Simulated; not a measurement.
# NiCl2, a composed functional: a self-consistent calculation at fixed positions

Program: an electronic-structure code (development build), plane waves with its own PAW datasets. The cell matches entry 2310380 of the Crystallography Open Database, at 1.050 times its volume per atom.

## Input

Lengths are in Å, energies in eV and positions fractional. Keys for the starting density, mixing and convergence are left out.

```yaml
crystal:
  lattice:
    - [3.539977, 0.0, 0.0]
    - [-1.769988, 3.065714, 0.0]
    - [0.0, -2.043806, 5.89488]
  atoms:
    - { symbol: Ni, position: [0.0, 0.0, 0.0], spin: 2.0 }
    - { symbol: Cl, position: [0.2551, 0.5102, 0.7653] }
    - { symbol: Cl, position: [0.7449, 0.4898, 0.2347] }
kpoints:
  mp_grid: { grid: [4, 4, 2], shift: [0, 0, 0] }
magnetization:
  spin_polarized: true
scf:
  occupations: { method: gaussian, width: 0.091 }
hamiltonian:
  pseudopotentials: { kind: paw }
  xc:
    exchange: pbe
    correlation: pbe
    exx: { coeff: 0.138, omega: 0.321 }
basis:
  ecutwfc: 420
```

## Result

The hybrid ran on the mesh above. Its free energy and density were then corrected to a 6×6×3 mesh, by adding the change that a PBE run showed between the two meshes.

- Free energy: -8000.9270 eV per cell, -2666.9757 eV per atom (its zero depends on the PAW datasets)
- Valence electrons: 32
- k-points at the start of the run: 14
- Spin: collinear
- Total spin moment of the cell: about 2.0 μB

Electrons near each atom are the smooth valence density's integral over a sphere (radii in Å: Ni 1.38, Cl 1.28). The spheres may overlap, only waves up to 11 Å⁻¹ are summed, and the values aren't ionic charges. The spin moments are the program's own, from other spheres that don't overlap.

| Atom | Electrons | Spin moment, μB |
|---|---|---|
| Ni 1 | 17.11 | 1.62 |
| Cl 2 | 6.23 | 0.17 |
| Cl 3 | 6.23 | 0.17 |

Long-wave Fourier components of the smooth valence density, as its integral over the cell times exp(-iG·r), in electrons:

| h k l | d, Å | Re | Im |
|---|---|---|---|
| 0 0 1 | 5.895 | 17.5 | 0.00 |
| 0 1 -1 | 3.021 | 13.2 | 0.00 |
| 1 0 0 | 3.021 | 13.2 | 0.00 |
| 1 -1 0 | 3.021 | 13.2 | 0.00 |
| 0 0 2 | 2.947 | 6.71 | 0.00 |
| 0 1 0 | 2.897 | 6.59 | 0.00 |
| 1 0 -1 | 2.897 | 6.59 | 0.00 |
| 1 -1 1 | 2.897 | 6.59 | 0.00 |
| 0 1 -2 | 2.519 | 17.4 | 0.00 |
| 1 0 1 | 2.519 | 17.4 | 0.00 |
| 1 -1 -1 | 2.519 | 17.4 | 0.00 |
| 0 1 1 | 2.317 | 10.9 | 0.00 |
| 1 0 -2 | 2.317 | 10.9 | 0.00 |
| 1 -1 2 | 2.317 | 10.9 | 0.00 |

This state isn't known to be the ground state.
